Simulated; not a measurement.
# HfZn3, PBE0: a self-consistent calculation at fixed positions

Program: an electronic-structure code (development build), plane waves with its own PAW datasets. The cell is a known structure type with other elements put in, at an estimated volume. It was generated, and needn't be a real material.

## Input

Lengths are in Å, energies in eV and positions fractional. Keys for the starting density, mixing and convergence are left out.

```yaml
crystal:
  lattice:
    - [0.0, 3.704162, 0.0]
    - [3.704162, 0.0, 0.0]
    - [1.852081, 1.852081, -4.310228]
  atoms:
    - { symbol: Hf, position: [0.0, 0.0, 0.0] }
    - { symbol: Zn, position: [0.5, 0.5, 0.0] }
    - { symbol: Zn, position: [0.75, 0.25, 0.5] }
    - { symbol: Zn, position: [0.25, 0.75, 0.5] }
kpoints:
  mp_grid: { grid: [3, 3, 3], shift: [0, 0, 0] }
magnetization:
  spin_polarized: false
scf:
  occupations: { method: gaussian, width: 0.0171 }
hamiltonian:
  pseudopotentials: { kind: paw }
  xc: pbe0
basis:
  ecutwfc: 420
```

## Result

The hybrid ran on the mesh above. Its free energy and density were then corrected to a 5×5×4 mesh, by adding the change that a PBE run showed between the two meshes.

- Free energy: -25675.3406 eV per cell, -6418.8351 eV per atom (its zero depends on the PAW datasets)
- Valence electrons: 62
- k-points at the start of the run: 6
- Spin: not polarised

Electrons near each atom are the smooth valence density's integral over a sphere (radii in Å: Hf 1.40, Zn 1.40). The spheres may overlap, only waves up to 11 Å⁻¹ are summed, and the values aren't ionic charges.

| Atom | Electrons |
|---|---|
| Hf 1 | 24.07 |
| Zn 2 | 11.69 |
| Zn 3 | 11.54 |
| Zn 4 | 11.54 |

Long-wave Fourier components of the smooth valence density, as its integral over the cell times exp(-iG·r), in electrons:

| h k l | d, Å | Re | Im |
|---|---|---|---|
| 0 0 1 | 4.310 | 11.1 | 0.00 |
| 0 1 0 | 3.403 | 9.66 | 0.00 |
| 0 1 1 | 3.403 | 9.67 | 0.00 |
| 1 0 0 | 3.403 | 9.66 | 0.00 |
| 1 0 1 | 3.403 | 9.67 | 0.00 |
| 1 1 1 | 2.619 | 7.79 | 0.00 |
| 1 -1 0 | 2.619 | 7.82 | 0.00 |
| 0 1 2 | 2.270 | 6.87 | 0.00 |
| 0 1 -1 | 2.270 | 6.87 | 0.00 |
| 1 0 2 | 2.270 | 6.87 | 0.00 |
| 1 0 -1 | 2.270 | 6.87 | 0.00 |
| 1 1 0 | 2.238 | 34.5 | 0.00 |
| 1 1 2 | 2.238 | 34.5 | 0.00 |
| 1 -1 1 | 2.238 | 34.5 | 0.00 |

This state isn't known to be the ground state.
